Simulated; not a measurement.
# O2Br2Bi2, a composed functional: a self-consistent calculation at fixed positions

Program: an electronic-structure code (development build), plane waves with its own PAW datasets. The cell is strained, with displaced atoms. It was generated, and needn't be a real material.

## Input

Lengths are in Å, energies in eV and positions fractional. Keys for the starting density, mixing and convergence are left out.

```yaml
crystal:
  lattice:
    - [4.007498, 0.051867, 0.001094]
    - [0.051867, 3.984509, 0.000345]
    - [0.002258, 0.000712, 8.237478]
  atoms:
    - { symbol: O, position: [0.970323, 0.023462, 0.998571] }
    - { symbol: O, position: [0.458634, 0.489434, 0.982491] }
    - { symbol: Br, position: [0.972976, 0.466477, 0.64632] }
    - { symbol: Br, position: [0.465918, 0.991485, 0.342142] }
    - { symbol: Bi, position: [0.979161, 0.477425, 0.167442] }
    - { symbol: Bi, position: [0.487197, 0.955214, 0.847722] }
kpoints:
  mp_grid: { grid: [5, 5, 3], shift: [0.0, 0.0, 0.0] }
magnetization:
  spin_polarized: false
scf:
  occupations: { method: fermi_dirac }
  lower_state_search: "off"
hamiltonian:
  pseudopotentials: { kind: paw }
  xc:
    exchange: { pbe: { weight: 1.0, kappa: 0.764, mu: 0.1848 } }
    correlation: lyp
basis:
  ecutwfc: 420
```

## Result

- Free energy: -31297.6429 eV per cell, -5216.2738 eV per atom (its zero depends on the PAW datasets)
- Energy extrapolated to zero smearing: -31297.6429 eV per cell
- Valence electrons: 56
- k-points at the start of the run: 38
- Spin: not polarised

Electrons near each atom are the smooth valence density's integral over a sphere (radii in Å: O 0.95, Br 1.40, Bi 1.40). The spheres may overlap, only waves up to 11 Å⁻¹ are summed, and the values aren't ionic charges.

| Atom | Electrons |
|---|---|
| O 1 | 5.61 |
| O 2 | 5.62 |
| Br 3 | 6.06 |
| Br 4 | 6.06 |
| Bi 5 | 12.51 |
| Bi 6 | 12.62 |

Long-wave Fourier components of the smooth valence density, as its integral over the cell times exp(-iG·r), in electrons:

| h k l | d, Å | Re | Im |
|---|---|---|---|
| 0 0 1 | 8.238 | 18.7 | -0.18 |
| 0 0 2 | 4.119 | -1.25 | 1.77 |
| 1 0 0 | 4.006 | 0.09 | -0.05 |
| 0 1 0 | 3.983 | -0.27 | -0.42 |
| 1 0 1 | 3.604 | -0.32 | -9.93 |
| 1 0 -1 | 3.602 | -1.51 | 9.66 |
| 0 1 1 | 3.586 | -1.56 | 8.59 |
| 0 1 -1 | 3.586 | 3.08 | -8.32 |
| 1 0 2 | 2.873 | 1.89 | -19.5 |
| 1 0 -2 | 2.871 | -3.31 | 18.6 |
| 0 1 2 | 2.864 | -2.38 | 16.0 |
| 0 1 -2 | 2.863 | 4.37 | -18.0 |
| 1 1 0 | 2.862 | -10.6 | -4.71 |
| 1 -1 0 | 2.789 | -11.0 | 3.42 |

This state isn't known to be the ground state.
